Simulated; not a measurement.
# Sn2Li5, PBE: a self-consistent calculation at fixed positions

Program: an electronic-structure code (development build), plane waves with its own PAW datasets. The cell is a slab in vacuum. It was generated, and needn't be a real material.

## Input

Lengths are in Å, energies in eV and positions fractional. Keys for the starting density, mixing and convergence are left out.

```yaml
crystal:
  lattice:
    - [7.232157, 0.0, 0.0]
    - [-1.591838, 4.515953, 0.0]
    - [0.0, 0.0, 20.48728244]
  atoms:
    - { symbol: Sn, position: [0.16607, 0.374015, 0.52344764] }
    - { symbol: Sn, position: [0.721812, 0.141275, 0.49330242] }
    - { symbol: Li, position: [0.47952, 0.529776, 0.41489153] }
    - { symbol: Li, position: [0.524383, 0.578826, 0.54171022] }
    - { symbol: Li, position: [0.336854, 0.943777, 0.46790233] }
    - { symbol: Li, position: [0.932245, 0.712288, 0.58510847] }
    - { symbol: Li, position: [0.930402, 0.746998, 0.43831174] }
kpoints:
  mp_grid: { grid: [3, 4, 1], shift: [0.0, 0.0, 0.0] }
magnetization:
  spin_polarized: false
scf:
  occupations: { method: fermi_dirac, width: 0.0759 }
  lower_state_search: "off"
hamiltonian:
  pseudopotentials: { kind: paw }
  xc: pbe
efield:
  axis: 3
  dipole_correction: true
  amplitude: 0.003
basis:
  ecutwfc: 420
```

## Result

- Free energy: -13071.7112 eV per cell, -1867.3873 eV per atom (its zero depends on the PAW datasets)
- Energy extrapolated to zero smearing: -13071.6692 eV per cell
- Valence electrons: 43
- k-points at the start of the run: 7
- Spin: not polarised

Electrons near each atom are the smooth valence density's integral over a sphere (radii in Å: Sn 1.40, Li 1.40). The spheres may overlap, only waves up to 11 Å⁻¹ are summed, and the values aren't ionic charges.

| Atom | Electrons |
|---|---|
| Sn 1 | 12.22 |
| Sn 2 | 12.20 |
| Li 3 | 2.43 |
| Li 4 | 2.71 |
| Li 5 | 2.67 |
| Li 6 | 2.35 |
| Li 7 | 2.43 |

Long-wave Fourier components of the smooth valence density, as its integral over the cell times exp(-iG·r), in electrons:

| h k l | d, Å | Re | Im |
|---|---|---|---|
| 0 0 1 | 20.487 | -41.1 | 0.51 |
| 0 0 2 | 10.244 | 35.9 | -1.09 |
| 0 0 3 | 6.829 | -28.8 | 1.73 |
| 1 0 0 | 6.821 | 2.21 | 1.43 |
| 1 0 1 | 6.472 | -0.76 | 0.73 |
| 1 0 -1 | 6.472 | -3.45 | -3.51 |
| 1 0 2 | 5.677 | -0.84 | -2.34 |
| 1 0 -2 | 5.677 | 4.44 | 4.92 |
| 0 0 4 | 5.122 | 21.3 | -2.36 |
| 1 0 3 | 4.826 | 2.50 | 2.97 |
| 1 0 -3 | 4.826 | -5.16 | -5.36 |
| 1 -1 0 | 4.520 | -3.02 | 11.6 |
| 0 1 0 | 4.516 | -3.25 | -9.61 |
| 1 -1 1 | 4.414 | 2.28 | -11.1 |

This state isn't known to be the ground state.
